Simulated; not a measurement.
# Si4Dy2, PBE +U: a self-consistent calculation at fixed positions

Program: an electronic-structure code (development build), plane waves with its own PAW datasets. The cell matches entry 4343677 of the Crystallography Open Database, at 0.997 times its volume per atom.

## Input

Lengths are in Å, energies in eV and positions fractional. Keys for the starting density, mixing and convergence are left out.

```yaml
crystal:
  lattice:
    - [1.91324534, 3.31384083, 0.0]
    - [-1.91324534, 3.31384083, 4.11622496]
    - [3.82649068, 0.0, 4.11622496]
  atoms:
    - { symbol: Si, position: [0.25, 0.4167, 0.0833] }
    - { symbol: Si, position: [0.75, 0.9167, 0.5833] }
    - { symbol: Si, position: [0.24995, 0.08335, 0.41665] }
    - { symbol: Si, position: [0.74995, 0.58335, 0.91665] }
    - { symbol: Dy, position: [0.0, 0.0, 0.0], spin: 5.0 }
    - { symbol: Dy, position: [0.5, 0.5, 0.5], spin: 5.0 }
kpoints:
  mp_grid: { grid: [5, 4, 4], shift: [0.5, 0.0, 0.0] }
magnetization:
  spin_polarized: true
scf:
  occupations: { method: fermi_dirac }
  lower_state_search: full
hamiltonian:
  pseudopotentials: { kind: paw }
  xc: pbe
  hubbard:
    projectors: all-electron-ortho-atomic
    sites: [{ species: Dy, l: f, u_eff: 2.66 }]
basis:
  ecutwfc: 420
```

## Result

- Free energy: -23755.6305 eV per cell, -3959.2718 eV per atom (its zero depends on the PAW datasets)
- Energy extrapolated to zero smearing: -23755.5577 eV per cell
- Valence electrons: 56
- k-points at the start of the run: 42 (the crystal's symmetry wasn't imposed)
- Spin: collinear
- Total spin moment of the cell: about 0.0 μB

Electrons near each atom are the smooth valence density's integral over a sphere (radii in Å: Si 1.40, Dy 1.40). The spheres may overlap, only waves up to 11 Å⁻¹ are summed, and the values aren't ionic charges. The spin moments are the program's own, from other spheres that don't overlap.

| Atom | Electrons | Spin moment, μB |
|---|---|---|
| Si 1 | 3.97 | 0.00 |
| Si 2 | 3.97 | 0.00 |
| Si 3 | 3.97 | 0.00 |
| Si 4 | 3.97 | 0.00 |
| Dy 5 | 17.95 | -4.74 |
| Dy 6 | 17.95 | 4.75 |

Long-wave Fourier components of the smooth valence density, as the integral over the cell of the density times exp(-iG·r), in electrons:

| h k l | d, Å | Re | Im |
|---|---|---|---|
| 0 1 1 | 4.116 | 22.1 | 0.00 |
| 1 1 0 | 3.314 | 24.1 | 0.00 |
| 0 1 -1 | 3.314 | 24.1 | 0.00 |
| 1 0 1 | 3.314 | 24.1 | 0.00 |
| 1 0 -1 | 2.581 | 23.6 | 0.00 |
| 1 2 1 | 2.581 | 23.6 | 0.00 |
| 0 0 2 | 2.581 | 23.6 | 0.00 |
| 0 2 0 | 2.581 | 23.6 | 0.00 |
| 1 1 2 | 2.581 | 23.6 | 0.00 |
| 1 -1 0 | 2.581 | 23.6 | 0.00 |
| 0 2 2 | 2.058 | 18.0 | 0.00 |
| 1 2 -1 | 1.913 | 16.0 | 0.00 |
| 2 1 1 | 1.913 | 16.0 | 0.00 |
| 1 -1 2 | 1.913 | 16.0 | 0.00 |

This state isn't known to be the ground state. An open f shell has many self-consistent states, and a run often ends in a higher one.
